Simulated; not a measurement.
# Cr2FeSnS4, PBE: a self-consistent calculation at fixed positions

Program: an electronic-structure code (development build), plane waves with its own PAW datasets. The cell is a known structure type with other elements put in, at an estimated volume. It was generated, and needn't be a real material.

## Input

Lengths are in Å, energies in eV and positions fractional. Keys for the starting density, mixing and convergence are left out.

```yaml
crystal:
  lattice:
    - [0.0, 5.48024594, 0.0]
    - [5.48024594, 0.0, 0.0]
    - [2.74012297, 2.74012297, -5.3932581]
  atoms:
    - { symbol: Cr, position: [0.75, 0.25, 0.5], spin: 3, spin_axis: [0.4126, 0.4126, -0.81211] }
    - { symbol: Cr, position: [0.25, 0.75, 0.5], spin: -3, spin_axis: [0.4126, 0.4126, -0.81211] }
    - { symbol: Fe, position: [0.0, 0.0, 0.0], spin: 4, spin_axis: [0.4126, 0.4126, -0.81211] }
    - { symbol: Sn, position: [0.5, 0.5, 0.0] }
    - { symbol: S, position: [0.62593, 0.62593, 0.25976] }
    - { symbol: S, position: [0.37407, 0.88569, 0.74024] }
    - { symbol: S, position: [0.11431, 0.11431, 0.25976] }
    - { symbol: S, position: [0.88569, 0.37407, 0.74024] }
kpoints:
  mp_grid: { grid: [4, 4, 4], shift: [0.0, 0.0, 0.5] }
magnetization:
  noncollinear: true
  spin_orbit: false
scf:
  occupations: { method: fermi_dirac, width: 0.0126 }
hamiltonian:
  pseudopotentials: { kind: paw }
  xc: pbe
basis:
  ecutwfc: 420
```

## Result

- Free energy: -20870.3601 eV per cell, -2608.7950 eV per atom (its zero depends on the PAW datasets)
- Energy extrapolated to zero smearing: -20870.3593 eV per cell
- Valence electrons: 82
- k-points at the start of the run: 12
- Spin: spinor wavefunctions
- Total spin moment of the cell: about (-0.6, -0.2, 0.4) μB

Electrons near each atom are the smooth valence density's integral over a sphere (radii in Å: Cr 1.40, Fe 1.40, Sn 1.40, S 1.32). The spheres may overlap, only waves up to 11 Å⁻¹ are summed, and the values aren't ionic charges. The spin moments are the program's own, under a smooth weight round each atom that overlaps its neighbours', so an atom can show some of a neighbour's spin and they needn't add up to the total.

| Atom | Electrons | Spin moment (x, y, z), μB |
|---|---|---|
| Cr 1 | 13.41 | -1.59, 1.19, -2.35 |
| Cr 2 | 13.40 | -1.29, -1.29, 2.54 |
| Fe 3 | 15.48 | 2.74, -0.01, 0.02 |
| Sn 4 | 12.41 | -0.04, -0.01, 0.01 |
| S 5 | 5.55 | 0.02, 0.02, -0.03 |
| S 6 | 5.55 | 0.02, 0.02, -0.03 |
| S 7 | 5.55 | 0.02, 0.02, -0.03 |
| S 8 | 5.55 | 0.02, 0.02, -0.03 |

Long-wave Fourier components of the smooth valence density, as its integral over the cell times exp(-iG·r), in electrons:

| h k l | d, Å | Re | Im |
|---|---|---|---|
| 0 0 1 | 5.393 | 0.17 | 0.00 |
| 0 1 0 | 4.886 | 3.35 | 0.00 |
| 0 1 1 | 4.886 | 3.35 | 0.00 |
| 1 0 0 | 4.886 | 3.35 | 0.00 |
| 1 0 1 | 4.886 | 3.35 | 0.00 |
| 1 1 1 | 3.875 | 0.96 | 0.00 |
| 1 -1 0 | 3.875 | 0.96 | 0.00 |
| 1 1 0 | 3.147 | 39.4 | -11.4 |
| 1 1 2 | 3.147 | 39.4 | 11.4 |
| 1 -1 1 | 3.147 | 39.4 | -11.4 |
| 1 -1 -1 | 3.147 | 39.4 | 11.4 |
| 0 1 2 | 3.006 | 3.00 | -0.02 |
| 0 1 -1 | 3.006 | 3.00 | 0.02 |
| 1 0 2 | 3.006 | 3.00 | 0.02 |

This state isn't known to be the ground state.
